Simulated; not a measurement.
# Mg4Na4As4, PBE: a self-consistent calculation at fixed positions

Program: an electronic-structure code (development build), plane waves with its own PAW datasets. The cell is a slab in vacuum. It was generated, and needn't be a real material.

## Input

Lengths are in Å, energies in eV and positions fractional. Keys for the starting density, mixing and convergence are left out.

```yaml
crystal:
  lattice:
    - [4.431422, 0.0, 0.0]
    - [-0.027496, -4.502064, 0.0]
    - [0.0, 0.0, 27.81683093]
  atoms:
    - { symbol: Mg, position: [0.98234, 0.014042, 0.47330352] }
    - { symbol: Mg, position: [0.993695, 0.948508, 0.71884066] }
    - { symbol: Mg, position: [0.486871, 0.466191, 0.46924879] }
    - { symbol: Mg, position: [0.490702, 0.471258, 0.73184349] }
    - { symbol: Na, position: [0.019236, 0.523997, 0.37808895] }
    - { symbol: Na, position: [0.014006, 0.452848, 0.64204124] }
    - { symbol: Na, position: [0.490452, 0.024779, 0.30301574] }
    - { symbol: Na, position: [0.528846, 0.977336, 0.56107453] }
    - { symbol: As, position: [0.999784, 0.490254, 0.26815652] }
    - { symbol: As, position: [0.056908, 0.510551, 0.52028314] }
    - { symbol: As, position: [0.523252, 0.995373, 0.40970799] }
    - { symbol: As, position: [0.4768, 0.989423, 0.65756249] }
kpoints:
  mp_grid: { grid: [4, 4, 1], shift: [0.5, 0.0, 0.0] }
magnetization:
  spin_polarized: false
scf:
  occupations: { method: fermi_dirac }
hamiltonian:
  pseudopotentials: { kind: paw }
  xc: pbe
basis:
  ecutwfc: 420
```

## Result

- Free energy: -33067.5099 eV per cell, -2755.6258 eV per atom (its zero depends on the PAW datasets)
- Energy extrapolated to zero smearing: -33067.4062 eV per cell
- Valence electrons: 136
- k-points at the start of the run: 8
- Spin: not polarised

Electrons near each atom are the smooth valence density's integral over a sphere (radii in Å: Mg 1.40, Na 1.40, As 1.40). The spheres may overlap, only waves up to 11 Å⁻¹ are summed, and the values aren't ionic charges.

| Atom | Electrons |
|---|---|
| Mg 1 | 9.02 |
| Mg 2 | 8.83 |
| Mg 3 | 9.07 |
| Mg 4 | 8.73 |
| Na 5 | 8.23 |
| Na 6 | 8.27 |
| Na 7 | 8.20 |
| Na 8 | 8.27 |
| As 9 | 13.59 |
| As 10 | 14.18 |
| As 11 | 14.03 |
| As 12 | 13.99 |

Long-wave Fourier components of the smooth valence density, as its integral over the cell times exp(-iG·r), in electrons:

| h k l | d, Å | Re | Im |
|---|---|---|---|
| 0 0 1 | 27.817 | -83.2 | 3.19 |
| 0 0 2 | 13.908 | -2.06 | -0.11 |
| 0 0 3 | 9.272 | 16.7 | -9.62 |
| 0 0 4 | 6.954 | 20.8 | 18.3 |
| 0 0 5 | 5.563 | -28.1 | -16.0 |
| 0 0 6 | 4.636 | -0.82 | 1.54 |
| 0 1 0 | 4.502 | 0.17 | -1.24 |
| 0 1 1 | 4.444 | -5.68 | 9.79 |
| 0 1 -1 | 4.444 | -1.86 | -8.68 |
| 1 0 0 | 4.431 | -0.37 | -4.93 |
| 1 0 1 | 4.376 | 4.84 | -5.62 |
| 1 0 -1 | 4.376 | 0.49 | 12.6 |
| 0 1 2 | 4.283 | 2.48 | -1.87 |
| 0 1 -2 | 4.283 | 1.42 | 2.42 |

This state isn't known to be the ground state.
